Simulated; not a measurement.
# Lu2Zn2, r2SCAN: a self-consistent calculation at fixed positions

Program: an electronic-structure code (development build), plane waves with its own PAW datasets. The cell is strained, with displaced atoms. It was generated, and needn't be a real material.

## Input

Lengths are in Å, energies in eV and positions fractional. Keys for the starting density, mixing and convergence are left out.

```yaml
crystal:
  lattice:
    - [7.153856, 0.082419, -0.108602]
    - [0.041209, 3.570694, 0.0034]
    - [-0.054301, 0.0034, 3.47275]
  atoms:
    - { symbol: Lu, position: [0.991797, 0.089354, 0.057214] }
    - { symbol: Lu, position: [0.506301, 0.051339, 0.994423] }
    - { symbol: Zn, position: [0.212407, 0.513578, 0.484091] }
    - { symbol: Zn, position: [0.737761, 0.438952, 0.465975] }
kpoints:
  mp_grid: { grid: [3, 5, 5], shift: [0.5, 0.5, 0.0] }
magnetization:
  spin_polarized: false
scf:
  occupations: { method: cold, width: 0.0396 }
  lower_state_search: "off"
hamiltonian:
  pseudopotentials: { kind: paw }
  xc: r2scan
basis:
  ecutwfc: 500
```

## Result

- Free energy: -36139.4338 eV per cell, -9034.8585 eV per atom (its zero depends on the PAW datasets)
- Energy extrapolated to zero smearing: -36139.4341 eV per cell
- Valence electrons: 74
- k-points at the start of the run: 38
- Spin: not polarised

Electrons near each atom are the smooth valence density's integral over a sphere (radii in Å: Lu 1.40, Zn 1.40). The spheres may overlap, only waves up to 11 Å⁻¹ are summed, and the values aren't ionic charges.

| Atom | Electrons |
|---|---|
| Lu 1 | 22.89 |
| Lu 2 | 22.78 |
| Zn 3 | 11.29 |
| Zn 4 | 11.40 |

Long-wave Fourier components of the smooth valence density, as its integral over the cell times exp(-iG·r), in electrons:

| h k l | d, Å | Re | Im |
|---|---|---|---|
| 1 0 0 | 7.150 | 1.77 | 2.37 |
| 2 0 0 | 3.575 | 20.0 | -5.23 |
| 0 1 0 | 3.570 | 15.8 | -18.7 |
| 0 0 1 | 3.471 | 17.7 | -8.78 |
| 1 1 0 | 3.224 | 1.51 | -1.57 |
| 1 -1 0 | 3.165 | -7.93 | 5.20 |
| 1 0 -1 | 3.161 | -3.80 | 8.39 |
| 1 0 1 | 3.086 | -1.18 | -5.32 |
| 2 1 0 | 2.556 | 41.6 | -6.03 |
| 2 0 -1 | 2.530 | 43.6 | 7.39 |
| 2 -1 0 | 2.497 | 40.3 | 15.3 |
| 0 1 1 | 2.492 | 37.4 | -12.0 |
| 0 1 -1 | 2.486 | 43.8 | -8.45 |
| 2 0 1 | 2.453 | 42.6 | 2.23 |

This state isn't known to be the ground state.
